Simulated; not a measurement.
# Pd3Sc, PBEsol: a self-consistent calculation at fixed positions

Program: an electronic-structure code (development build), plane waves with its own PAW datasets. The cell matches entry 1538767 of the Crystallography Open Database, at 1.039 times its volume per atom.

## Input

Lengths are in Å, energies in eV and positions fractional. Keys for the starting density, mixing and convergence are left out.

```yaml
crystal:
  lattice:
    - [4.00922903, 0.0, 0.0]
    - [0.0, 4.00922903, 0.0]
    - [0.0, 0.0, 4.00922903]
  atoms:
    - { symbol: Pd, position: [0.0, 0.5, 0.5] }
    - { symbol: Pd, position: [0.5, 0.0, 0.5] }
    - { symbol: Pd, position: [0.5, 0.5, 0.0] }
    - { symbol: Sc, position: [0.0, 0.0, 0.0] }
kpoints:
  mp_grid: { grid: [5, 5, 5], shift: [0.5, 0.5, 0.5] }
magnetization:
  spin_polarized: false
scf:
  occupations: { method: fermi_dirac }
  lower_state_search: "off"
hamiltonian:
  pseudopotentials: { kind: paw }
  xc: pbesol
basis:
  ecutwfc: 420
```

## Result

- Free energy: -22834.7027 eV per cell, -5708.6757 eV per atom (its zero depends on the PAW datasets)
- Energy extrapolated to zero smearing: -22834.6532 eV per cell
- Valence electrons: 65
- k-points at the start of the run: 10
- Spin: not polarised

Electrons near each atom are the smooth valence density's integral over a sphere (radii in Å: Pd 1.40, Sc 1.40). The spheres may overlap, only waves up to 11 Å⁻¹ are summed, and the values aren't ionic charges.

| Atom | Electrons |
|---|---|
| Pd 1 | 17.36 |
| Pd 2 | 17.36 |
| Pd 3 | 17.36 |
| Sc 4 | 9.65 |

Long-wave Fourier components of the smooth valence density, as its integral over the cell times exp(-iG·r), in electrons:

| h k l | d, Å | Re | Im |
|---|---|---|---|
| 0 0 1 | 4.009 | -6.24 | 0.00 |
| 0 1 0 | 4.009 | -6.24 | 0.00 |
| 1 0 0 | 4.009 | -6.24 | 0.00 |
| 0 1 1 | 2.835 | -5.13 | 0.00 |
| 0 1 -1 | 2.835 | -5.13 | 0.00 |
| 1 0 1 | 2.835 | -5.13 | 0.00 |
| 1 0 -1 | 2.835 | -5.13 | 0.00 |
| 1 1 0 | 2.835 | -5.13 | 0.00 |
| 1 -1 0 | 2.835 | -5.13 | 0.00 |
| 1 1 1 | 2.315 | 31.8 | 0.00 |
| 1 1 -1 | 2.315 | 31.8 | 0.00 |
| 1 -1 1 | 2.315 | 31.8 | 0.00 |
| 1 -1 -1 | 2.315 | 31.8 | 0.00 |
| 0 0 2 | 2.005 | 26.3 | 0.00 |

This state isn't known to be the ground state.
